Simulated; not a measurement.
# PbGeS4Li2, a composed functional: a self-consistent calculation at fixed positions

Program: an electronic-structure code (development build), plane waves with its own PAW datasets. The cell is strained, with displaced atoms. It was generated, and needn't be a real material.

## Input

Lengths are in Å, energies in eV and positions fractional. Keys for the starting density, mixing and convergence are left out.

```yaml
crystal:
  lattice:
    - [-3.143009, 3.171542, 3.785076]
    - [3.169654, -3.143711, 3.784079]
    - [3.159557, 3.160258, -3.761684]
  atoms:
    - { symbol: Pb, position: [0.971957, 0.001746, 0.008749] }
    - { symbol: Ge, position: [0.501224, 0.493938, 0.002473] }
    - { symbol: S, position: [0.449428, 0.477995, 0.588055] }
    - { symbol: S, position: [0.536411, 0.152448, 0.001387] }
    - { symbol: S, position: [0.848333, 0.858977, 0.403899] }
    - { symbol: S, position: [0.130276, 0.547156, 0.990485] }
    - { symbol: Li, position: [0.736494, 0.249895, 0.496084] }
    - { symbol: Li, position: [0.255004, 0.703181, 0.477724] }
kpoints:
  mp_grid: { grid: [4, 4, 4], shift: [0.5, 0.5, 0.0] }
magnetization:
  spin_polarized: false
scf:
  occupations: { method: methfessel_paxton, width: 0.0168 }
  lower_state_search: "off"
hamiltonian:
  pseudopotentials: { kind: paw }
  xc: { exchange: b88, correlation: lda }
basis:
  ecutwfc: 420
```

## Result

- Free energy: -20497.8598 eV per cell, -2562.2325 eV per atom (its zero depends on the PAW datasets)
- Energy extrapolated to zero smearing: -20497.8598 eV per cell
- Valence electrons: 58
- k-points at the start of the run: 32
- Spin: not polarised

Electrons near each atom are the smooth valence density's integral over a sphere (radii in Å: Pb 1.40, Ge 1.40, S 1.32, Li 1.40). The spheres may overlap, only waves up to 11 Å⁻¹ are summed, and the values aren't ionic charges.

| Atom | Electrons |
|---|---|
| Pb 1 | 11.87 |
| Ge 2 | 13.65 |
| S 3 | 5.52 |
| S 4 | 5.64 |
| S 5 | 5.50 |
| S 6 | 5.49 |
| Li 7 | 2.99 |
| Li 8 | 3.28 |

Long-wave Fourier components of the smooth valence density, as its integral over the cell times exp(-iG·r), in electrons:

| h k l | d, Å | Re | Im |
|---|---|---|---|
| 1 0 0 | 4.874 | -4.55 | 1.90 |
| 0 1 0 | 4.872 | -5.18 | -0.15 |
| 0 1 -1 | 4.839 | -3.18 | -0.60 |
| 1 0 -1 | 4.838 | -3.72 | 1.70 |
| 0 0 1 | 4.488 | 18.4 | -1.08 |
| 1 -1 0 | 4.465 | 18.5 | 2.24 |
| 1 1 -1 | 3.784 | 9.37 | 2.28 |
| 1 -1 1 | 3.166 | 11.4 | -1.12 |
| 1 -1 -1 | 3.164 | 11.7 | 0.00 |
| 1 1 0 | 2.908 | 19.8 | 10.5 |
| 2 0 -1 | 2.887 | 20.0 | -5.76 |
| 0 2 -1 | 2.886 | 18.5 | -6.33 |
| 1 1 -2 | 2.879 | 20.3 | 11.3 |
| 1 0 1 | 2.665 | -0.86 | -2.74 |

This state isn't known to be the ground state.
